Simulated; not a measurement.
# As2Mn2Rb2, PBE: a self-consistent calculation at fixed positions

Program: an electronic-structure code (development build), plane waves with its own PAW datasets. The cell is strained, with displaced atoms. It was generated, and needn't be a real material.

## Input

Lengths are in Å, energies in eV and positions fractional. Keys for the starting density, mixing and convergence are left out.

```yaml
crystal:
  lattice:
    - [4.482429, -0.151158, 0.036074]
    - [-0.151158, 4.468198, -0.081252]
    - [0.066114, -0.148913, 8.326553]
  atoms:
    - { symbol: As, position: [0.995091, 0.507783, 0.187454] }
    - { symbol: As, position: [0.502586, 0.011878, 0.81273] }
    - { symbol: Mn, position: [0.005938, 0.989069, 0.998806] }
    - { symbol: Mn, position: [0.498355, 0.506315, 0.001818] }
    - { symbol: Rb, position: [0.009913, 0.495029, 0.639848] }
    - { symbol: Rb, position: [0.508544, 0.992631, 0.351866] }
kpoints:
  mp_grid: { grid: [4, 4, 2], shift: [0.5, 0.5, 0.5] }
magnetization:
  spin_polarized: false
scf:
  occupations: { method: fermi_dirac }
  lower_state_search: "off"
hamiltonian:
  pseudopotentials: { kind: paw }
  xc: pbe
basis:
  ecutwfc: 420
```

## Result

- Free energy: -24042.8192 eV per cell, -4007.1365 eV per atom (its zero depends on the PAW datasets)
- Energy extrapolated to zero smearing: -24042.6406 eV per cell
- Valence electrons: 78
- k-points at the start of the run: 16
- Spin: not polarised

Electrons near each atom are the smooth valence density's integral over a sphere (radii in Å: As 1.40, Mn 1.40, Rb 1.40). The spheres may overlap, only waves up to 11 Å⁻¹ are summed, and the values aren't ionic charges.

| Atom | Electrons |
|---|---|
| As 1 | 13.96 |
| As 2 | 13.95 |
| Mn 3 | 14.04 |
| Mn 4 | 14.04 |
| Rb 5 | 7.48 |
| Rb 6 | 7.49 |

Long-wave Fourier components of the smooth valence density, as its integral over the cell times exp(-iG·r), in electrons:

| h k l | d, Å | Re | Im |
|---|---|---|---|
| 0 0 1 | 8.322 | 29.7 | -0.32 |
| 1 0 0 | 4.474 | -0.01 | -0.06 |
| 0 1 0 | 4.458 | -0.04 | 1.14 |
| 0 0 2 | 4.161 | 4.40 | -0.22 |
| 0 1 -1 | 3.989 | -1.47 | -12.1 |
| 1 0 1 | 3.964 | 0.42 | -13.2 |
| 1 0 -1 | 3.918 | -0.90 | 12.5 |
| 0 1 1 | 3.873 | 1.87 | 14.3 |
| 1 -1 0 | 3.270 | -8.75 | -1.20 |
| 0 1 -2 | 3.097 | -0.99 | -21.9 |
| 1 -1 1 | 3.082 | 18.5 | -1.57 |
| 1 0 2 | 3.069 | 0.03 | -23.1 |
| 1 1 0 | 3.057 | -7.97 | 1.30 |
| 1 0 -2 | 3.026 | 0.77 | 21.1 |

This state isn't known to be the ground state.
